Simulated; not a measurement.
# Se2HoRb, PBEsol +U: a self-consistent calculation at fixed positions

Program: an electronic-structure code (development build), plane waves with its own PAW datasets. The cell is strained, with displaced atoms. It was generated, and needn't be a real material.

## Input

Lengths are in Å, energies in eV and positions fractional. Keys for the starting density, mixing and convergence are left out.

```yaml
crystal:
  lattice:
    - [2.141611, 3.715776, 0.016491]
    - [-2.124903, 3.70613, 0.002687]
    - [-2.10448, 1.253007, 8.025962]
  atoms:
    - { symbol: Se, position: [0.273036, 0.481348, 0.708755], spin: 0.6 }
    - { symbol: Se, position: [0.788148, 0.480728, 0.310724], spin: 0.6 }
    - { symbol: Ho, position: [0.559705, 0.975107, 0.522863], spin: 6.0 }
    - { symbol: Rb, position: [0.970689, 0.999717, 0.989585], spin: 0.6 }
kpoints:
  mp_grid: { grid: [5, 5, 3], shift: [0.5, 0.5, 0.0] }
magnetization:
  spin_polarized: true
scf:
  occupations: { method: fermi_dirac }
  lower_state_search: "off"
hamiltonian:
  pseudopotentials: { kind: paw }
  xc: pbesol
  hubbard:
    projectors: all-electron-ortho-atomic
    sites:
      - { species: Ho, l: f, u_eff: 2.68 }
      - { species: Se, l: p, u_eff: 0.0 }
    v: [{ species: [Ho, Se], l: [f, p], v: 0.77, r_cut: 3.316 }]
basis:
  ecutwfc: 420
```

## Result

- Free energy: -25279.3927 eV per cell, -6319.8482 eV per atom (its zero depends on the PAW datasets)
- Valence electrons: 62
- Spin: collinear
- Total spin moment of the cell: about 4.0 μB

Electrons near each atom are the smooth valence density's integral over a sphere (radii in Å: Se 1.40, Ho 1.40, Rb 1.40). The spheres may overlap, only waves up to 11 Å⁻¹ are summed, and the values aren't ionic charges. The spin moments are the program's own, from other spheres that don't overlap.

| Atom | Electrons | Spin moment, μB |
|---|---|---|
| Se 1 | 15.11 | 0.03 |
| Se 2 | 15.00 | 0.05 |
| Ho 3 | 18.70 | 3.81 |
| Rb 4 | 7.47 | 0.00 |

Long-wave Fourier components of the smooth valence density, as its integral over the cell times exp(-iG·r), in electrons:

| h k l | d, Å | Re | Im |
|---|---|---|---|
| 0 0 1 | 8.030 | -20.9 | 3.81 |
| 0 0 2 | 4.015 | 0.22 | -1.22 |
| 1 0 0 | 3.667 | -7.77 | 6.24 |
| 1 1 0 | 3.665 | -10.7 | 4.35 |
| 0 1 1 | 3.647 | -2.17 | 0.58 |
| 1 1 1 | 3.551 | -3.60 | -1.00 |
| 1 0 -1 | 3.534 | -3.62 | 0.22 |
| 0 1 0 | 3.533 | -4.30 | -0.56 |
| 1 0 1 | 3.168 | 36.9 | -11.1 |
| 1 1 -1 | 3.152 | 40.0 | -0.75 |
| 0 1 2 | 3.143 | 36.1 | -1.27 |
| 1 1 2 | 2.947 | 5.69 | 5.05 |
| 0 1 -1 | 2.935 | -1.89 | -2.93 |
| 1 0 -2 | 2.926 | 2.86 | 0.57 |

This state isn't known to be the ground state. An open f shell has many self-consistent states, and a run often ends in a higher one.
